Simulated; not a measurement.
# CrCaF6O, PBEsol: a self-consistent calculation at fixed positions

Program: an electronic-structure code (development build), plane waves with its own PAW datasets. The cell is a crystal's, with a point defect. It was generated, and needn't be a real material.

## Input

Lengths are in Å, energies in eV and positions fractional. Keys for the starting density, mixing and convergence are left out.

```yaml
crystal:
  lattice:
    - [2.704161, 4.699926, -0.103794]
    - [-2.752045, 4.727571, -0.034575]
    - [-0.045237, -3.213129, 4.94639]
  atoms:
    - { symbol: Cr, position: [0.00804, 0.000842, 0.019872] }
    - { symbol: Ca, position: [0.507068, 0.49994, 0.508361] }
    - { symbol: F, position: [0.223436, 0.63292, 0.781079] }
    - { symbol: F, position: [0.946478, 0.230938, 0.789816] }
    - { symbol: F, position: [0.619749, 0.926148, 0.770526] }
    - { symbol: F, position: [0.787222, 0.335901, 0.197559] }
    - { symbol: F, position: [0.04564, 0.79052, 0.231869] }
    - { symbol: F, position: [0.374574, 0.068276, 0.240163] }
    - { symbol: O, position: [0.163871, 0.284052, 0.682052] }
kpoints:
  mp_grid: { grid: [4, 4, 4], shift: [0.5, 0.0, 0.5] }
magnetization:
  spin_polarized: false
scf:
  occupations: { method: gaussian, width: 0.0398 }
  lower_state_search: "off"
hamiltonian:
  pseudopotentials: { kind: paw }
  xc: pbesol
total_charge: -1
basis:
  ecutwfc: 420
```

## Result

- Free energy: -10500.4926 eV per cell, -1166.7214 eV per atom (its zero depends on the PAW datasets)
- Energy extrapolated to zero smearing: -10500.4806 eV per cell
- Valence electrons: 73
- k-points at the start of the run: 32
- Spin: not polarised

Electrons near each atom are the smooth valence density's integral over a sphere (radii in Å: Cr 1.40, Ca 1.40, F 0.96, O 0.95). The spheres may overlap, only waves up to 11 Å⁻¹ are summed, and the values aren't ionic charges.

| Atom | Electrons |
|---|---|
| Cr 1 | 14.34 |
| Ca 2 | 8.40 |
| F 3 | 6.67 |
| F 4 | 6.66 |
| F 5 | 6.69 |
| F 6 | 6.74 |
| F 7 | 6.69 |
| F 8 | 6.72 |
| O 9 | 5.33 |

Long-wave Fourier components of the smooth valence density, as its integral over the cell times exp(-iG·r), in electrons:

| h k l | d, Å | Re | Im |
|---|---|---|---|
| 0 0 1 | 4.897 | 8.62 | 3.84 |
| 1 1 -1 | 4.526 | 8.82 | 6.01 |
| 0 1 0 | 4.523 | 9.26 | -5.87 |
| 1 0 0 | 4.429 | 12.1 | -4.64 |
| 1 0 -1 | 4.026 | 15.0 | 2.42 |
| 0 1 -1 | 3.971 | 15.8 | 5.21 |
| 1 1 0 | 3.914 | 14.8 | -2.63 |
| 1 1 -2 | 2.939 | 18.4 | 0.34 |
| 0 1 1 | 2.914 | 15.6 | -3.59 |
| 1 0 1 | 2.844 | 17.4 | 1.79 |
| 1 2 -1 | 2.735 | 6.04 | -0.84 |
| 1 -1 0 | 2.727 | 2.58 | 3.12 |
| 2 1 -1 | 2.710 | 0.52 | 0.88 |
| 1 0 -2 | 2.533 | -1.44 | 5.42 |

This state isn't known to be the ground state.
